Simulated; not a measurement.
# Se2Cu3Cl2S6, a composed functional: a self-consistent calculation at fixed positions

Program: an electronic-structure code (development build), plane waves with its own PAW datasets. The cell is a known structure type with other elements put in, at an estimated volume. It was generated, and needn't be a real material.

## Input

Lengths are in Å, energies in eV and positions fractional. Keys for the starting density, mixing and convergence are left out.

```yaml
crystal:
  lattice:
    - [5.003501, 3.481778, 0.0]
    - [5.003501, -3.481778, 0.0]
    - [2.937813, 0.0, -7.968423]
  atoms:
    - { symbol: Se, position: [0.84244, 0.84244, 0.73715] }
    - { symbol: Se, position: [0.15756, 0.15756, 0.26285] }
    - { symbol: Cu, position: [0.0, 0.0, 0.0] }
    - { symbol: Cu, position: [0.43034, 0.43034, 0.82039] }
    - { symbol: Cu, position: [0.56966, 0.56966, 0.17961] }
    - { symbol: Cl, position: [0.28908, 0.28908, 0.62983] }
    - { symbol: Cl, position: [0.71092, 0.71092, 0.37017] }
    - { symbol: S, position: [0.72895, 0.11095, 0.8494] }
    - { symbol: S, position: [0.88905, 0.27105, 0.1506] }
    - { symbol: S, position: [0.27105, 0.88905, 0.1506] }
    - { symbol: S, position: [0.11095, 0.72895, 0.8494] }
    - { symbol: S, position: [0.3508, 0.3508, 0.1343] }
    - { symbol: S, position: [0.6492, 0.6492, 0.8657] }
kpoints:
  mp_grid: { grid: [3, 3, 3], shift: [0.0, 0.0, 0.5] }
magnetization:
  spin_polarized: false
scf:
  occupations: { method: fermi_dirac }
  lower_state_search: "off"
hamiltonian:
  pseudopotentials: { kind: paw }
  xc: { exchange: r2scan, correlation: pbesol }
basis:
  ecutwfc: 500
```

## Result

- Free energy: -38493.7411 eV per cell, -2961.0570 eV per atom (its zero depends on the PAW datasets)
- Energy extrapolated to zero smearing: -38493.6863 eV per cell
- Valence electrons: 139
- k-points at the start of the run: 10
- Spin: not polarised

Electrons near each atom are the smooth valence density's integral over a sphere (radii in Å: Se 1.40, Cu 1.40, Cl 1.28, S 1.32). The spheres may overlap, only waves up to 11 Å⁻¹ are summed, and the values aren't ionic charges.

| Atom | Electrons |
|---|---|
| Se 1 | 16.46 |
| Se 2 | 16.46 |
| Cu 3 | 19.10 |
| Cu 4 | 18.78 |
| Cu 5 | 18.78 |
| Cl 6 | 6.16 |
| Cl 7 | 6.16 |
| S 8 | 5.93 |
| S 9 | 5.93 |
| S 10 | 5.93 |
| S 11 | 5.93 |
| S 12 | 5.99 |
| S 13 | 5.99 |

Long-wave Fourier components of the smooth valence density, as its integral over the cell times exp(-iG·r), in electrons:

| h k l | d, Å | Re | Im |
|---|---|---|---|
| 0 0 1 | 7.968 | 41.8 | 0.00 |
| 0 1 0 | 5.593 | -1.26 | 0.00 |
| 1 0 0 | 5.593 | -1.26 | 0.00 |
| 0 1 1 | 5.099 | -5.15 | 0.00 |
| 1 0 1 | 5.099 | -5.15 | 0.00 |
| 1 1 1 | 4.843 | -19.8 | 0.00 |
| 1 1 0 | 4.695 | 24.6 | 0.00 |
| 0 1 -1 | 4.190 | 12.6 | 0.00 |
| 1 0 -1 | 4.190 | 12.6 | 0.00 |
| 0 0 2 | 3.984 | -34.9 | 0.00 |
| 1 1 2 | 3.743 | -4.76 | 0.00 |
| 0 1 2 | 3.616 | 17.0 | 0.00 |
| 1 0 2 | 3.616 | 17.0 | 0.00 |
| 1 1 -1 | 3.544 | 82.5 | 0.00 |

This state isn't known to be the ground state.
